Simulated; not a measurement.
# Nb3FeO, a composed functional: a self-consistent calculation at fixed positions

Program: an electronic-structure code (development build), plane waves with its own PAW datasets. The cell is a known structure type with other elements put in, at an estimated volume. It was generated, and needn't be a real material.

## Input

Lengths are in Å, energies in eV and positions fractional. Keys for the starting density, mixing and convergence are left out.

```yaml
crystal:
  lattice:
    - [4.24589572, 0.0, 0.0]
    - [0.0, 4.24589572, 0.0]
    - [0.0, 0.0, 4.24589572]
  atoms:
    - { symbol: Nb, position: [0.5, 0.0, 0.0] }
    - { symbol: Nb, position: [0.0, 0.5, 0.0] }
    - { symbol: Nb, position: [0.0, 0.0, 0.5] }
    - { symbol: Fe, position: [0.5, 0.5, 0.5] }
    - { symbol: O, position: [0.0, 0.0, 0.0] }
kpoints:
  mp_grid: { grid: [4, 4, 4], shift: [0.0, 0.0, 0.0] }
magnetization:
  spin_polarized: false
scf:
  occupations: { method: gaussian, width: 0.0101 }
  lower_state_search: "off"
hamiltonian:
  pseudopotentials: { kind: paw }
  xc: { exchange: r2scan, correlation: pbesol }
basis:
  ecutwfc: 500
```

## Result

- Free energy: -18770.9639 eV per cell, -3754.1928 eV per atom (its zero depends on the PAW datasets)
- Energy extrapolated to zero smearing: -18770.9634 eV per cell
- Valence electrons: 61
- k-points at the start of the run: 10
- Spin: not polarised

Electrons near each atom are the smooth valence density's integral over a sphere (radii in Å: Nb 1.40, Fe 1.40, O 0.95). The spheres may overlap, only waves up to 11 Å⁻¹ are summed, and the values aren't ionic charges.

| Atom | Electrons |
|---|---|
| Nb 1 | 11.42 |
| Nb 2 | 11.42 |
| Nb 3 | 11.42 |
| Fe 4 | 15.48 |
| O 5 | 5.97 |

Long-wave Fourier components of the smooth valence density, as its integral over the cell times exp(-iG·r), in electrons:

| h k l | d, Å | Re | Im |
|---|---|---|---|
| 0 0 1 | 4.246 | 0.68 | 0.00 |
| 0 1 0 | 4.246 | 0.68 | 0.00 |
| 1 0 0 | 4.246 | 0.68 | 0.00 |
| 0 1 1 | 3.002 | 8.98 | 0.00 |
| 0 1 -1 | 3.002 | 8.98 | 0.00 |
| 1 0 1 | 3.002 | 8.98 | 0.00 |
| 1 0 -1 | 3.002 | 8.98 | 0.00 |
| 1 1 0 | 3.002 | 8.98 | 0.00 |
| 1 -1 0 | 3.002 | 8.98 | 0.00 |
| 1 1 1 | 2.451 | -21.7 | 0.00 |
| 1 1 -1 | 2.451 | -21.7 | 0.00 |
| 1 -1 1 | 2.451 | -21.7 | 0.00 |
| 1 -1 -1 | 2.451 | -21.7 | 0.00 |
| 0 0 2 | 2.123 | 24.5 | 0.00 |

This state isn't known to be the ground state.
